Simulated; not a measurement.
# F12SbRbIrBa, r2SCAN: a self-consistent calculation at fixed positions

Program: an electronic-structure code (development build), plane waves with its own PAW datasets. The cell is a stack of two films. It was generated, and needn't be a real material.

## Input

Lengths are in Å, energies in eV and positions fractional. Keys for the starting density, mixing and convergence are left out.

```yaml
crystal:
  lattice:
    - [5.30459, 0.043332, -0.010377]
    - [-0.666855, 4.963297, -0.088888]
    - [-0.021267, -0.186699, 10.333925]
  atoms:
    - { symbol: F, position: [0.294744, 0.275627, 0.441161] }
    - { symbol: F, position: [0.363553, 0.70081, 0.273628] }
    - { symbol: F, position: [0.925461, 0.617686, 0.444593] }
    - { symbol: F, position: [0.841571, 0.509082, 0.163994] }
    - { symbol: F, position: [0.780797, 0.121227, 0.34831] }
    - { symbol: F, position: [0.195685, 0.173909, 0.175408] }
    - { symbol: Sb, position: [0.074558, 0.416817, 0.304325] }
    - { symbol: Rb, position: [0.632705, 0.977702, 0.060624] }
    - { symbol: Ir, position: [0.740296, 0.74864, 0.573968] }
    - { symbol: F, position: [0.98737, 0.113932, 0.540258] }
    - { symbol: F, position: [0.631945, 0.949099, 0.733017] }
    - { symbol: F, position: [0.028006, 0.660182, 0.685439] }
    - { symbol: F, position: [0.488066, 0.414173, 0.604244] }
    - { symbol: F, position: [0.690446, 0.429768, 0.885374] }
    - { symbol: F, position: [0.297244, 0.698006, 0.922416] }
    - { symbol: Ba, position: [0.128956, 0.15767, 0.807677] }
kpoints:
  mp_grid: { grid: [4, 4, 2], shift: [0.0, 0.0, 0.5] }
magnetization:
  spin_polarized: false
scf:
  occupations: { method: fermi_dirac, width: 0.1145 }
  lower_state_search: "off"
hamiltonian:
  pseudopotentials: { kind: paw }
  xc: r2scan
basis:
  ecutwfc: 500
```

## Result

- Free energy: -37407.1295 eV per cell, -2337.9456 eV per atom (its zero depends on the PAW datasets)
- Energy extrapolated to zero smearing: -37406.9810 eV per cell
- Valence electrons: 135
- k-points at the start of the run: 16
- Spin: not polarised

Electrons near each atom are the smooth valence density's integral over a sphere (radii in Å: F 0.96, Sb 1.40, Rb 1.40, Ir 1.40, Ba 1.40). The spheres may overlap, only waves up to 11 Å⁻¹ are summed, and the values aren't ionic charges.

| Atom | Electrons |
|---|---|
| F 1 | 6.67 |
| F 2 | 6.68 |
| F 3 | 6.90 |
| F 4 | 6.69 |
| F 5 | 6.68 |
| F 6 | 6.73 |
| Sb 7 | 13.42 |
| Rb 8 | 7.47 |
| Ir 9 | 15.98 |
| F 10 | 6.66 |
| F 11 | 6.68 |
| F 12 | 6.66 |
| F 13 | 6.64 |
| F 14 | 6.60 |
| F 15 | 6.65 |
| Ba 16 | 7.25 |

Long-wave Fourier components of the smooth valence density, as its integral over the cell times exp(-iG·r), in electrons:

| h k l | d, Å | Re | Im |
|---|---|---|---|
| 0 0 1 | 10.329 | -23.6 | -3.07 |
| 1 0 0 | 5.263 | 13.9 | 9.63 |
| 0 0 2 | 5.164 | -5.50 | -1.71 |
| 0 1 0 | 4.966 | -12.8 | 0.79 |
| 1 0 -1 | 4.706 | -1.64 | 2.47 |
| 1 0 1 | 4.673 | -23.8 | -18.8 |
| 0 1 -1 | 4.540 | 19.3 | -10.1 |
| 0 1 1 | 4.414 | -9.25 | 6.82 |
| 1 -1 0 | 3.861 | 6.06 | 12.4 |
| 1 0 -2 | 3.702 | -20.3 | 6.85 |
| 1 0 2 | 3.670 | 7.58 | 14.9 |
| 0 1 -2 | 3.646 | -8.75 | 12.2 |
| 1 -1 1 | 3.643 | -9.04 | 10.4 |
| 1 -1 -1 | 3.591 | -32.1 | -14.5 |

This state isn't known to be the ground state.
